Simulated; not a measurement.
# Cu4NiPr, a composed functional: a self-consistent calculation at fixed positions

Program: an electronic-structure code (development build), plane waves with its own PAW datasets. The cell is a known structure type with other elements put in, at an estimated volume. It was generated, and needn't be a real material.

## Input

Lengths are in Å, energies in eV and positions fractional. Keys for the starting density, mixing and convergence are left out.

```yaml
crystal:
  lattice:
    - [0.0, 3.48565659, 3.48565659]
    - [3.48565659, 0.0, 3.48565659]
    - [3.48565659, 3.48565659, 0.0]
  atoms:
    - { symbol: Cu, position: [0.37413, 0.37413, 0.37413], spin: 1.0 }
    - { symbol: Cu, position: [0.87761, 0.37413, 0.37413], spin: -1.0 }
    - { symbol: Cu, position: [0.37413, 0.37413, 0.87761], spin: 1.0 }
    - { symbol: Cu, position: [0.37413, 0.87761, 0.37413], spin: -1.0 }
    - { symbol: Ni, position: [0.0, 0.0, 0.0], spin: 2.0 }
    - { symbol: Pr, position: [0.75, 0.75, 0.75], spin: -2.0 }
kpoints:
  mp_grid: { grid: [5, 5, 5], shift: [0, 0, 0] }
magnetization:
  spin_polarized: true
scf:
  occupations: { method: fermi_dirac }
hamiltonian:
  pseudopotentials: { kind: paw }
  xc: { exchange: pbe, correlation: pbe, exx: { coeff: 0.059 } }
basis:
  ecutwfc: 420
```

## Result

- Free energy: -39274.2894 eV per cell, -6545.7149 eV per atom (its zero depends on the PAW datasets)
- Energy extrapolated to zero smearing: -39274.2416 eV per cell
- Valence electrons: 107
- k-points at the start of the run: 27
- Spin: collinear
- Total spin moment of the cell: about -2.1 μB

Electrons near each atom are the smooth valence density's integral over a sphere (radii in Å: Cu 1.40, Ni 1.38, Pr 1.40). The spheres may overlap, only waves up to 11 Å⁻¹ are summed, and the values aren't ionic charges. The spin moments are the program's own, from other spheres that don't overlap.

| Atom | Electrons | Spin moment, μB |
|---|---|---|
| Cu 1 | 18.89 | -0.01 |
| Cu 2 | 18.89 | -0.02 |
| Cu 3 | 18.89 | -0.01 |
| Cu 4 | 18.89 | -0.02 |
| Ni 5 | 17.28 | 0.09 |
| Pr 6 | 10.43 | -1.96 |

Long-wave Fourier components of the smooth valence density, as the integral over the cell of the density times exp(-iG·r), in electrons:

| h k l | d, Å | Re | Im |
|---|---|---|---|
| 0 0 1 | 4.025 | -7.27 | -15.5 |
| 0 1 0 | 4.025 | -7.27 | -15.5 |
| 1 0 0 | 4.025 | -7.27 | -15.5 |
| 1 1 1 | 4.025 | -7.27 | 15.5 |
| 0 1 1 | 3.486 | 7.12 | 0.00 |
| 1 0 1 | 3.486 | 7.12 | 0.00 |
| 1 1 0 | 3.486 | 7.11 | 0.00 |
| 1 1 2 | 2.465 | 16.2 | 0.00 |
| 1 -1 0 | 2.465 | 16.2 | 0.00 |
| 0 1 -1 | 2.465 | 16.2 | 0.00 |
| 1 0 -1 | 2.465 | 16.2 | 0.00 |
| 1 2 1 | 2.465 | 16.2 | 0.00 |
| 2 1 1 | 2.465 | 16.2 | 0.00 |
| 0 2 1 | 2.102 | 27.7 | -19.3 |

This state isn't known to be the ground state. A hybrid can settle in a wrong state on a partly filled d or f shell, so these values are doubtful.
